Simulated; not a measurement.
# Li6P2N8, a composed functional: a self-consistent calculation at fixed positions

Program: an electronic-structure code (development build), plane waves with its own PAW datasets. The cell is a known structure type with other elements put in, then strained and with its atoms displaced. It was generated, and needn't be a real material.

## Input

Lengths are in Å, energies in eV and positions fractional. Keys for the starting density, mixing and convergence are left out.

```yaml
crystal:
  lattice:
    - [5.958488, 0.176659, -0.086557]
    - [0.151363, 5.055376, 0.055107]
    - [-0.068728, 0.051068, 4.906436]
  atoms:
    - { symbol: Li, position: [0.237771, 0.341111, 0.980114] }
    - { symbol: Li, position: [0.257851, 0.681482, 0.508392] }
    - { symbol: Li, position: [0.761567, 0.323225, 0.999569] }
    - { symbol: Li, position: [0.774603, 0.668638, 0.486649] }
    - { symbol: Li, position: [0.509858, 0.836082, 0.004944] }
    - { symbol: Li, position: [0.991244, 0.152272, 0.507873] }
    - { symbol: P, position: [0.998495, 0.831632, 0.99625] }
    - { symbol: P, position: [0.501065, 0.17182, 0.504331] }
    - { symbol: "N", position: [0.198836, 0.711946, 0.887641] }
    - { symbol: "N", position: [0.301762, 0.313274, 0.411976] }
    - { symbol: "N", position: [0.814744, 0.707544, 0.912328] }
    - { symbol: "N", position: [0.701348, 0.295003, 0.408908] }
    - { symbol: "N", position: [0.998049, 0.138483, 0.920767] }
    - { symbol: "N", position: [0.500777, 0.92027, 0.39453] }
    - { symbol: "N", position: [0.50544, 0.163104, 0.818869] }
    - { symbol: "N", position: [0.993523, 0.841794, 0.337701] }
kpoints:
  mp_grid: { grid: [3, 4, 4], shift: [0.0, 0.5, 0.0] }
magnetization:
  spin_polarized: false
scf:
  occupations: { method: cold, width: 0.2373 }
  lower_state_search: "off"
hamiltonian:
  pseudopotentials: { kind: paw }
  xc: { exchange: { rpw86: 0.2, slater: 0.8 }, correlation: pbe }
basis:
  ecutwfc: 420
```

## Result

- Free energy: -5612.2999 eV per cell, -350.7687 eV per atom (its zero depends on the PAW datasets)
- Energy extrapolated to zero smearing: -5612.2527 eV per cell
- Valence electrons: 68
- k-points at the start of the run: 24
- Spin: not polarised

Electrons near each atom are the smooth valence density's integral over a sphere (radii in Å: Li 1.40, P 1.39, N 1.02). The spheres may overlap, only waves up to 11 Å⁻¹ are summed, and the values aren't ionic charges.

| Atom | Electrons |
|---|---|
| Li 1 | 3.89 |
| Li 2 | 3.94 |
| Li 3 | 4.15 |
| Li 4 | 3.81 |
| Li 5 | 3.79 |
| Li 6 | 3.99 |
| P 7 | 9.88 |
| P 8 | 10.73 |
| N 9 | 5.15 |
| N 10 | 5.12 |
| N 11 | 5.27 |
| N 12 | 5.07 |
| N 13 | 4.96 |
| N 14 | 5.17 |
| N 15 | 4.97 |
| N 16 | 4.86 |

Long-wave Fourier components of the smooth valence density, as its integral over the cell times exp(-iG·r), in electrons:

| h k l | d, Å | Re | Im |
|---|---|---|---|
| 1 0 0 | 5.949 | 1.10 | 0.65 |
| 0 1 0 | 5.048 | 7.54 | -0.89 |
| 0 0 1 | 4.904 | -0.36 | 0.57 |
| 1 1 0 | 3.968 | -0.35 | 8.66 |
| 1 0 -1 | 3.840 | 7.03 | -0.15 |
| 1 -1 0 | 3.740 | -1.36 | -6.68 |
| 1 0 1 | 3.730 | 9.08 | 0.88 |
| 0 1 1 | 3.558 | -0.05 | 4.58 |
| 0 1 -1 | 3.478 | -0.81 | 5.73 |
| 1 1 -1 | 3.088 | 1.20 | -1.42 |
| 1 1 1 | 3.082 | 0.28 | -2.09 |
| 1 -1 -1 | 3.026 | 1.19 | 2.92 |
| 2 0 0 | 2.974 | 2.69 | 1.41 |
| 1 -1 1 | 2.924 | 1.45 | -0.05 |

This state isn't known to be the ground state.
